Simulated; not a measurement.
# PtNiF6, r2SCAN with spin-orbit coupling: a self-consistent calculation at fixed positions

Program: an electronic-structure code (development build), plane waves with its own PAW datasets. The cell is a known structure type with other elements put in, then strained and with its atoms displaced. It was generated, and needn't be a real material.

## Input

Lengths are in Å, energies in eV and positions fractional. Keys for the starting density, mixing and convergence are left out.

```yaml
crystal:
  lattice:
    - [4.905531, 0.029124, -0.01204]
    - [-2.427544, 4.228203, 0.027946]
    - [-0.0279, -2.805197, 4.464081]
  atoms:
    - { symbol: Pt, position: [0.003361, 0.003562, 0.997411] }
    - { symbol: Ni, position: [0.504051, 0.997013, 0.495642], spin: 2, spin_axis: [-0.00529, -0.53206, 0.84669] }
    - { symbol: F, position: [0.240199, 0.878309, 0.752334] }
    - { symbol: F, position: [0.87367, 0.106072, 0.746658] }
    - { symbol: F, position: [0.643674, 0.520874, 0.752963] }
    - { symbol: F, position: [0.768072, 0.125699, 0.254971] }
    - { symbol: F, position: [0.122668, 0.888412, 0.252028] }
    - { symbol: F, position: [0.347561, 0.480248, 0.254003] }
kpoints:
  mp_grid: { grid: [5, 5, 4], shift: [0.5, 0.5, 0.0] }
magnetization:
  noncollinear: true
  spin_orbit: true
scf:
  occupations: { method: methfessel_paxton, width: 0.2302 }
hamiltonian:
  pseudopotentials: { kind: paw_fr }
  xc: r2scan
basis:
  ecutwfc: 500
```

## Result

- Free energy: -23210.1815 eV per cell, -2901.2727 eV per atom (its zero depends on the PAW datasets)
- Energy extrapolated to zero smearing: -23210.1815 eV per cell
- Valence electrons: 78
- k-points at the start of the run: 100
- Spin: spinor wavefunctions
- Total spin moment of the cell: about (0.0, -1.1, 1.7) μB

Electrons near each atom are the smooth valence density's integral over a sphere (radii in Å: Pt 1.40, Ni 1.38, F 0.96). The spheres may overlap, only waves up to 11 Å⁻¹ are summed, and the values aren't ionic charges. The spin moments are the program's own, under a smooth weight round each atom that overlaps its neighbours', so an atom can show some of a neighbour's spin and they needn't add up to the total.

| Atom | Electrons | Spin moment (x, y, z), μB |
|---|---|---|
| Pt 1 | 18.57 | -0.01, -0.03, 0.05 |
| Ni 2 | 17.95 | -0.01, -0.91, 1.44 |
| F 3 | 6.84 | 0.00, -0.05, 0.09 |
| F 4 | 6.87 | 0.00, -0.06, 0.09 |
| F 5 | 6.83 | 0.00, -0.05, 0.08 |
| F 6 | 6.83 | 0.00, -0.06, 0.10 |
| F 7 | 6.84 | 0.00, -0.06, 0.09 |
| F 8 | 6.87 | 0.00, -0.06, 0.09 |

Long-wave Fourier components of the smooth valence density, as its integral over the cell times exp(-iG·r), in electrons:

| h k l | d, Å | Re | Im |
|---|---|---|---|
| 0 0 1 | 4.479 | -2.01 | -0.20 |
| 1 0 0 | 4.069 | 0.54 | -0.02 |
| 1 -1 0 | 4.041 | 0.09 | 1.03 |
| 0 1 -1 | 4.033 | 0.28 | -0.34 |
| 0 1 0 | 3.604 | 32.3 | 0.10 |
| 1 0 -1 | 3.601 | 32.3 | -0.64 |
| 1 -1 1 | 3.561 | 32.1 | -0.26 |
| 1 -1 -1 | 2.642 | 16.9 | -1.61 |
| 1 0 1 | 2.641 | 16.6 | -0.67 |
| 0 1 -2 | 2.620 | 16.9 | -0.88 |
| 1 1 -1 | 2.463 | 6.81 | -1.20 |
| 2 -1 0 | 2.453 | 8.27 | -0.65 |
| 1 -2 1 | 2.438 | 7.78 | -0.04 |
| 0 1 1 | 2.281 | -5.58 | -0.20 |

This state isn't known to be the ground state.
